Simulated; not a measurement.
# K2Au2S2, PBE: a self-consistent calculation at fixed positions

Program: an electronic-structure code (development build), plane waves with its own PAW datasets. The cell is a known structure type with other elements put in, then strained and with its atoms displaced. It was generated, and needn't be a real material.

## Input

Lengths are in Å, energies in eV and positions fractional. Keys for the starting density, mixing and convergence are left out.

```yaml
crystal:
  lattice:
    - [3.247051, 3.924568, -0.028978]
    - [3.504969, -4.13547, -0.092206]
    - [0.120399, -0.051367, -6.606661]
  atoms:
    - { symbol: K, position: [0.36608, 0.641193, 0.759628] }
    - { symbol: K, position: [0.614544, 0.405416, 0.261133] }
    - { symbol: Au, position: [0.014652, 0.986876, 0.012468] }
    - { symbol: Au, position: [0.007667, 0.009388, 0.483984] }
    - { symbol: S, position: [0.814346, 0.214261, 0.743958] }
    - { symbol: S, position: [0.198775, 0.804799, 0.279054] }
kpoints:
  mp_grid: { grid: [4, 4, 3], shift: [0.5, 0.5, 0.0] }
magnetization:
  spin_polarized: false
scf:
  occupations: { method: fermi_dirac }
  lower_state_search: "off"
hamiltonian:
  pseudopotentials: { kind: paw }
  xc: pbe
basis:
  ecutwfc: 420
```

## Result

- Free energy: -31182.4585 eV per cell, -5197.0764 eV per atom (its zero depends on the PAW datasets)
- Energy extrapolated to zero smearing: -31182.4585 eV per cell
- Valence electrons: 68
- k-points at the start of the run: 24
- Spin: not polarised

Electrons near each atom are the smooth valence density's integral over a sphere (radii in Å: K 1.40, Au 1.40, S 1.32). The spheres may overlap, only waves up to 11 Å⁻¹ are summed, and the values aren't ionic charges.

| Atom | Electrons |
|---|---|
| K 1 | 7.81 |
| K 2 | 7.80 |
| Au 3 | 17.90 |
| Au 4 | 18.10 |
| S 5 | 5.33 |
| S 6 | 5.71 |

Long-wave Fourier components of the smooth valence density, as the integral over the cell of the density times exp(-iG·r), in electrons:

| h k l | d, Å | Re | Im |
|---|---|---|---|
| 0 0 1 | 6.603 | -1.18 | -2.92 |
| 0 1 0 | 5.334 | 24.5 | 1.73 |
| 1 0 0 | 5.014 | 25.0 | -2.93 |
| 0 1 1 | 4.227 | -0.93 | 0.28 |
| 0 1 -1 | 4.076 | 0.79 | 3.84 |
| 1 0 1 | 4.028 | 1.22 | -2.37 |
| 1 -1 0 | 4.024 | 22.7 | -2.34 |
| 1 0 -1 | 3.960 | -1.66 | 1.04 |
| 1 -1 -1 | 3.458 | 15.2 | 3.36 |
| 1 -1 1 | 3.415 | -14.6 | -6.13 |
| 1 1 0 | 3.369 | 42.5 | -3.03 |
| 0 0 2 | 3.301 | 7.99 | 2.89 |
| 1 1 1 | 3.045 | -0.64 | -0.89 |
| 1 1 -1 | 2.959 | -0.34 | 3.21 |

This state isn't known to be the ground state.
